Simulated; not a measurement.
# RhRe, a composed functional: a self-consistent calculation at fixed positions

Program: an electronic-structure code (development build), plane waves with its own PAW datasets. The cell is a known structure type with other elements put in, at an estimated volume. It was generated, and needn't be a real material.

## Input

Lengths are in Å, energies in eV and positions fractional. Keys for the starting density, mixing and convergence are left out.

```yaml
crystal:
  lattice:
    - [3.00386551, 0.0, 0.0]
    - [0.0, 3.00386551, 0.0]
    - [0.0, 0.0, 3.00386551]
  atoms:
    - { symbol: Rh, position: [0.0, 0.0, 0.0] }
    - { symbol: Re, position: [0.5, 0.5, 0.5] }
kpoints:
  mp_grid: { grid: [6, 6, 6], shift: [0.5, 0.5, 0.5] }
magnetization:
  spin_polarized: false
scf:
  occupations: { method: gaussian, width: 0.2708 }
  lower_state_search: "off"
hamiltonian:
  pseudopotentials: { kind: paw }
  xc: { exchange: { rpbe: 0.17, b88: 0.83 }, correlation: pbe }
basis:
  ecutwfc: 420
```

## Result

- Free energy: -17318.8097 eV per cell, -8659.4049 eV per atom (its zero depends on the PAW datasets)
- Energy extrapolated to zero smearing: -17318.7592 eV per cell
- Valence electrons: 32
- k-points at the start of the run: 10
- Spin: not polarised

Electrons near each atom are the smooth valence density's integral over a sphere (radii in Å: Rh 1.40, Re 1.40). The spheres may overlap, only waves up to 11 Å⁻¹ are summed, and the values aren't ionic charges.

| Atom | Electrons |
|---|---|
| Rh 1 | 16.86 |
| Re 2 | 13.93 |

Long-wave Fourier components of the smooth valence density, as its integral over the cell times exp(-iG·r), in electrons:

| h k l | d, Å | Re | Im |
|---|---|---|---|
| 0 0 1 | 3.004 | 2.49 | 0.00 |
| 0 1 0 | 3.004 | 2.49 | 0.00 |
| 1 0 0 | 3.004 | 2.49 | 0.00 |
| 0 1 1 | 2.124 | 12.3 | 0.00 |
| 0 1 -1 | 2.124 | 12.3 | 0.00 |
| 1 0 1 | 2.124 | 12.3 | 0.00 |
| 1 0 -1 | 2.124 | 12.3 | 0.00 |
| 1 1 0 | 2.124 | 12.3 | 0.00 |
| 1 -1 0 | 2.124 | 12.3 | 0.00 |
| 1 1 1 | 1.734 | 1.79 | 0.00 |
| 1 1 -1 | 1.734 | 1.79 | 0.00 |
| 1 -1 1 | 1.734 | 1.79 | 0.00 |
| 1 -1 -1 | 1.734 | 1.79 | 0.00 |
| 0 0 2 | 1.502 | 6.06 | 0.00 |

This state isn't known to be the ground state.
